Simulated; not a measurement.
# Bi8O12, PBE: a self-consistent calculation at fixed positions

Program: an electronic-structure code (development build), plane waves with its own PAW datasets. The cell is strained, with displaced atoms. It was generated, and needn't be a real material.

## Input

Lengths are in Å, energies in eV and positions fractional. Keys for the starting density, mixing and convergence are left out.

```yaml
crystal:
  lattice:
    - [11.131671, 0.005334, -0.003316]
    - [0.002667, 5.564441, 0.001109]
    - [-0.001658, 0.001109, 5.567316]
  atoms:
    - { symbol: Bi, position: [0.257976, 0.548923, 0.527849] }
    - { symbol: Bi, position: [0.747486, 0.530512, 0.520893] }
    - { symbol: Bi, position: [0.243158, 0.979189, 0.003941] }
    - { symbol: Bi, position: [0.755543, 0.040403, 0.003292] }
    - { symbol: Bi, position: [0.998489, 0.978528, 0.488482] }
    - { symbol: Bi, position: [0.499064, 0.006064, 0.472193] }
    - { symbol: Bi, position: [0.000599, 0.493446, 0.03145] }
    - { symbol: Bi, position: [0.498818, 0.456551, 0.004052] }
    - { symbol: O, position: [0.097675, 0.742461, 0.738536] }
    - { symbol: O, position: [0.643522, 0.777759, 0.770223] }
    - { symbol: O, position: [0.111886, 0.766158, 0.274533] }
    - { symbol: O, position: [0.626514, 0.729755, 0.259714] }
    - { symbol: O, position: [0.362812, 0.263492, 0.753582] }
    - { symbol: O, position: [0.851743, 0.255866, 0.716741] }
    - { symbol: O, position: [0.13114, 0.248495, 0.758747] }
    - { symbol: O, position: [0.629065, 0.254182, 0.73929] }
    - { symbol: O, position: [0.374395, 0.292636, 0.262269] }
    - { symbol: O, position: [0.901228, 0.218284, 0.265174] }
    - { symbol: O, position: [0.362805, 0.796258, 0.24864] }
    - { symbol: O, position: [0.878177, 0.766091, 0.215002] }
kpoints:
  mp_grid: { grid: [2, 3, 3], shift: [0.0, 0.0, 0.0] }
magnetization:
  spin_polarized: false
scf:
  occupations: { method: fermi_dirac, width: 0.0493 }
  lower_state_search: "off"
hamiltonian:
  pseudopotentials: { kind: paw }
  xc: pbe
basis:
  ecutwfc: 420
```

## Result

- Free energy: -105967.1177 eV per cell, -5298.3559 eV per atom (its zero depends on the PAW datasets)
- Energy extrapolated to zero smearing: -105967.0817 eV per cell
- Valence electrons: 192
- k-points at the start of the run: 10
- Spin: not polarised

Electrons near each atom are the smooth valence density's integral over a sphere (radii in Å: Bi 1.40, O 0.95). The spheres may overlap, only waves up to 11 Å⁻¹ are summed, and the values aren't ionic charges.

| Atom | Electrons |
|---|---|
| Bi 1 | 12.60 |
| Bi 2 | 12.69 |
| Bi 3 | 12.63 |
| Bi 4 | 12.65 |
| Bi 5 | 12.82 |
| Bi 6 | 12.57 |
| Bi 7 | 12.63 |
| Bi 8 | 12.64 |
| O 9 | 5.61 |
| O 10 | 5.55 |
| O 11 | 5.67 |
| O 12 | 5.56 |
| O 13 | 5.58 |
| O 14 | 5.59 |
| O 15 | 5.52 |
| O 16 | 5.60 |
| O 17 | 5.59 |
| O 18 | 5.65 |
| O 19 | 5.65 |
| O 20 | 5.61 |

Long-wave Fourier components of the smooth valence density, as its integral over the cell times exp(-iG·r), in electrons:

| h k l | d, Å | Re | Im |
|---|---|---|---|
| 1 0 0 | 11.132 | 2.35 | 0.62 |
| 0 0 1 | 5.567 | -1.44 | -2.30 |
| 2 0 0 | 5.566 | -0.51 | 0.95 |
| 0 1 0 | 5.564 | 2.20 | 1.76 |
| 1 0 -1 | 4.981 | 1.92 | 1.47 |
| 1 1 0 | 4.979 | 6.64 | 6.42 |
| 1 0 1 | 4.978 | -0.90 | -1.24 |
| 1 -1 0 | 4.975 | -1.05 | -5.40 |
| 2 0 -1 | 3.937 | -20.7 | 10.3 |
| 2 1 0 | 3.937 | 19.8 | -3.78 |
| 0 1 1 | 3.937 | 19.6 | -12.9 |
| 2 0 1 | 3.935 | 19.9 | -12.1 |
| 0 1 -1 | 3.935 | -20.0 | -2.63 |
| 2 -1 0 | 3.933 | -19.7 | 3.68 |

This state isn't known to be the ground state.
